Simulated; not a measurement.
# La2Ni2OBrP2, r2SCAN: a self-consistent calculation at fixed positions

Program: an electronic-structure code (development build), plane waves with its own PAW datasets. The cell is a crystal's, with a point defect. It was generated, and needn't be a real material.

## Input

Lengths are in Å, energies in eV and positions fractional. Keys for the starting density, mixing and convergence are left out.

```yaml
crystal:
  lattice:
    - [4.393964, 0.000942, -0.000223]
    - [0.000942, 4.393326, -0.000896]
    - [-0.000446, -0.001794, 8.794792]
  atoms:
    - { symbol: La, position: [0.21146, 0.217052, 0.168575] }
    - { symbol: La, position: [0.700856, 0.737919, 0.844501] }
    - { symbol: Ni, position: [0.736706, 0.251344, 0.521725] }
    - { symbol: Ni, position: [0.200144, 0.73067, 0.483103] }
    - { symbol: O, position: [0.694248, 0.287955, 0.986873] }
    - { symbol: Br, position: [0.214599, 0.747969, 0.015883] }
    - { symbol: P, position: [0.300101, 0.267663, 0.645305] }
    - { symbol: P, position: [0.730945, 0.702108, 0.366771] }
kpoints:
  mp_grid: { grid: [4, 4, 2], shift: [0.5, 0.5, 0.5] }
magnetization:
  spin_polarized: false
scf:
  occupations: { method: fermi_dirac }
  lower_state_search: "off"
hamiltonian:
  pseudopotentials: { kind: paw }
  xc: r2scan
total_charge: 1
basis:
  ecutwfc: 500
```

## Result

- Free energy: -29115.1546 eV per cell, -3639.3943 eV per atom (its zero depends on the PAW datasets)
- Energy extrapolated to zero smearing: -29115.0815 eV per cell
- Valence electrons: 80
- k-points at the start of the run: 16
- Spin: not polarised

Electrons near each atom are the smooth valence density's integral over a sphere (radii in Å: La 1.40, Ni 1.38, O 0.95, Br 1.40, P 1.39). The spheres may overlap, only waves up to 11 Å⁻¹ are summed, and the values aren't ionic charges.

| Atom | Electrons |
|---|---|
| La 1 | 8.18 |
| La 2 | 8.17 |
| Ni 3 | 17.41 |
| Ni 4 | 17.33 |
| O 5 | 5.58 |
| Br 6 | 6.60 |
| P 7 | 4.33 |
| P 8 | 4.32 |

Long-wave Fourier components of the smooth valence density, as its integral over the cell times exp(-iG·r), in electrons:

| h k l | d, Å | Re | Im |
|---|---|---|---|
| 0 0 1 | 8.795 | -18.1 | 0.21 |
| 0 0 2 | 4.397 | 33.3 | -0.36 |
| 1 0 0 | 4.394 | 0.87 | 1.33 |
| 0 1 0 | 4.393 | -3.84 | -0.78 |
| 0 1 -1 | 3.931 | 2.69 | 0.43 |
| 1 0 -1 | 3.931 | 5.84 | 4.37 |
| 1 0 1 | 3.930 | -13.5 | -3.68 |
| 0 1 1 | 3.930 | 0.81 | -1.45 |
| 0 1 -2 | 3.109 | 13.2 | 1.37 |
| 1 0 -2 | 3.108 | 7.91 | 3.58 |
| 1 0 2 | 3.108 | -3.38 | 1.79 |
| 1 1 0 | 3.107 | 22.8 | 4.71 |
| 0 1 2 | 3.107 | -19.4 | -2.40 |
| 1 -1 0 | 3.106 | -22.2 | -6.84 |

This state isn't known to be the ground state.
